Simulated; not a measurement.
# NiP2, LDA: a self-consistent calculation at fixed positions

Program: an electronic-structure code (development build), plane waves with its own PAW datasets. The cell is a known structure type with other elements put in, at an estimated volume. It was generated, and needn't be a real material.

## Input

Lengths are in Å, energies in eV and positions fractional. Keys for the starting density, mixing and convergence are left out.

```yaml
crystal:
  lattice:
    - [3.29345376, 0.0, 0.0]
    - [-1.64672738, 2.85221632, 0.0]
    - [0.0, 0.0, 4.47676295]
  atoms:
    - { symbol: Ni, position: [0.0, 0.0, 0.0], spin: 2, spin_axis: [1.0, 0.0, 0.0] }
    - { symbol: P, position: [0.33333, 0.66667, 0.25] }
    - { symbol: P, position: [0.66667, 0.33333, 0.75] }
kpoints:
  mp_grid: { grid: [6, 6, 4], shift: [0.0, 0.0, 0.5] }
magnetization:
  noncollinear: true
  spin_orbit: false
  spin_spiral: { q: [0.2, 0.0, 0.0] }
scf:
  occupations: { method: fermi_dirac, width: 0.1347 }
hamiltonian:
  pseudopotentials: { kind: paw }
  xc: lda
basis:
  ecutwfc: 420
```

## Result

- Free energy: -7225.7268 eV per cell, -2408.5756 eV per atom (its zero depends on the PAW datasets)
- Energy extrapolated to zero smearing: -7225.6861 eV per cell
- Valence electrons: 28
- k-points at the start of the run: 42
- Spin: spinor wavefunctions, with every site's spin moment under 0.01 μB

Electrons near each atom are the smooth valence density's integral over a sphere (radii in Å: Ni 1.38, P 1.39). The spheres may overlap, only waves up to 11 Å⁻¹ are summed, and the values aren't ionic charges.

| Atom | Electrons |
|---|---|
| Ni 1 | 18.70 |
| P 2 | 4.65 |
| P 3 | 4.65 |

Long-wave Fourier components of the smooth valence density, as its integral over the cell times exp(-iG·r), in electrons:

| h k l | d, Å | Re | Im |
|---|---|---|---|
| 0 0 1 | 4.477 | 15.7 | 0.00 |
| 0 1 0 | 2.852 | 11.8 | 0.00 |
| 1 0 0 | 2.852 | 11.8 | 0.00 |
| 1 -1 0 | 2.852 | 11.8 | 0.00 |
| 1 -1 1 | 2.405 | 13.5 | 0.00 |
| 1 -1 -1 | 2.405 | 10.4 | 0.00 |
| 0 1 1 | 2.405 | 13.5 | 0.00 |
| 0 1 -1 | 2.405 | 10.4 | 0.00 |
| 1 0 1 | 2.405 | 10.4 | 0.00 |
| 1 0 -1 | 2.405 | 13.5 | 0.00 |
| 0 0 2 | 2.238 | 10.1 | 0.00 |
| 0 1 2 | 1.761 | 9.33 | 0.00 |
| 0 1 -2 | 1.761 | 9.26 | 0.00 |
| 1 -1 2 | 1.761 | 9.33 | 0.00 |

This state isn't known to be the ground state.
